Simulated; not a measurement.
# Si4Lu4Ir4, r2SCAN: a self-consistent calculation at fixed positions

Program: an electronic-structure code (development build), plane waves with its own PAW datasets. The cell is a known structure type with other elements put in, at an estimated volume. It was generated, and needn't be a real material.

## Input

Lengths are in Å, energies in eV and positions fractional. Keys for the starting density, mixing and convergence are left out.

```yaml
crystal:
  lattice:
    - [6.626073, 0.0, 0.0]
    - [0.0, 4.113091, 0.0]
    - [0.0, 0.0, 7.376869]
  atoms:
    - { symbol: Si, position: [0.2055, 0.25, 0.1152] }
    - { symbol: Si, position: [0.2945, 0.75, 0.6152] }
    - { symbol: Si, position: [0.7055, 0.25, 0.3848] }
    - { symbol: Si, position: [0.7945, 0.75, 0.8848] }
    - { symbol: Lu, position: [0.99205, 0.25, 0.68639] }
    - { symbol: Lu, position: [0.50795, 0.75, 0.18639] }
    - { symbol: Lu, position: [0.49205, 0.25, 0.81361] }
    - { symbol: Lu, position: [0.00795, 0.75, 0.31361] }
    - { symbol: Ir, position: [0.34184, 0.25, 0.43741] }
    - { symbol: Ir, position: [0.15816, 0.75, 0.93741] }
    - { symbol: Ir, position: [0.84184, 0.25, 0.06259] }
    - { symbol: Ir, position: [0.65816, 0.75, 0.56259] }
kpoints:
  mp_grid: { grid: [3, 5, 3], shift: [0.0, 0.5, 0.0] }
magnetization:
  spin_polarized: false
scf:
  occupations: { method: fermi_dirac }
  lower_state_search: "off"
hamiltonian:
  pseudopotentials: { kind: paw }
  xc: r2scan
basis:
  ecutwfc: 500
```

## Result

- Free energy: -109340.2541 eV per cell, -9111.6878 eV per atom (its zero depends on the PAW datasets)
- Energy extrapolated to zero smearing: -109340.2005 eV per cell
- Valence electrons: 184
- k-points at the start of the run: 12
- Spin: not polarised

Electrons near each atom are the smooth valence density's integral over a sphere (radii in Å: Si 1.40, Lu 1.40, Ir 1.40). The spheres may overlap, only waves up to 11 Å⁻¹ are summed, and the values aren't ionic charges.

| Atom | Electrons |
|---|---|
| Si 1 | 3.87 |
| Si 2 | 3.87 |
| Si 3 | 3.87 |
| Si 4 | 3.87 |
| Lu 5 | 23.03 |
| Lu 6 | 23.03 |
| Lu 7 | 23.03 |
| Lu 8 | 23.03 |
| Ir 9 | 16.25 |
| Ir 10 | 16.25 |
| Ir 11 | 16.25 |
| Ir 12 | 16.25 |

Long-wave Fourier components of the smooth valence density, as its integral over the cell times exp(-iG·r), in electrons:

| h k l | d, Å | Re | Im |
|---|---|---|---|
| 1 0 1 | 4.929 | -3.10 | 0.00 |
| 1 0 -1 | 4.929 | -3.10 | 0.00 |
| 0 0 2 | 3.688 | -19.1 | 0.00 |
| 0 1 1 | 3.592 | 47.4 | 0.00 |
| 0 1 -1 | 3.592 | -47.4 | 0.00 |
| 2 0 0 | 3.313 | 49.6 | 0.00 |
| 1 0 2 | 3.223 | 23.0 | 0.00 |
| 1 0 -2 | 3.223 | -23.0 | 0.00 |
| 1 1 1 | 3.158 | 27.6 | 0.00 |
| 1 1 -1 | 3.158 | 27.6 | 0.00 |
| 1 -1 1 | 3.158 | -27.6 | 0.00 |
| 1 -1 -1 | 3.158 | -27.6 | 0.00 |
| 2 0 1 | 3.022 | 6.16 | 0.00 |
| 2 0 -1 | 3.022 | -6.16 | 0.00 |

This state isn't known to be the ground state.
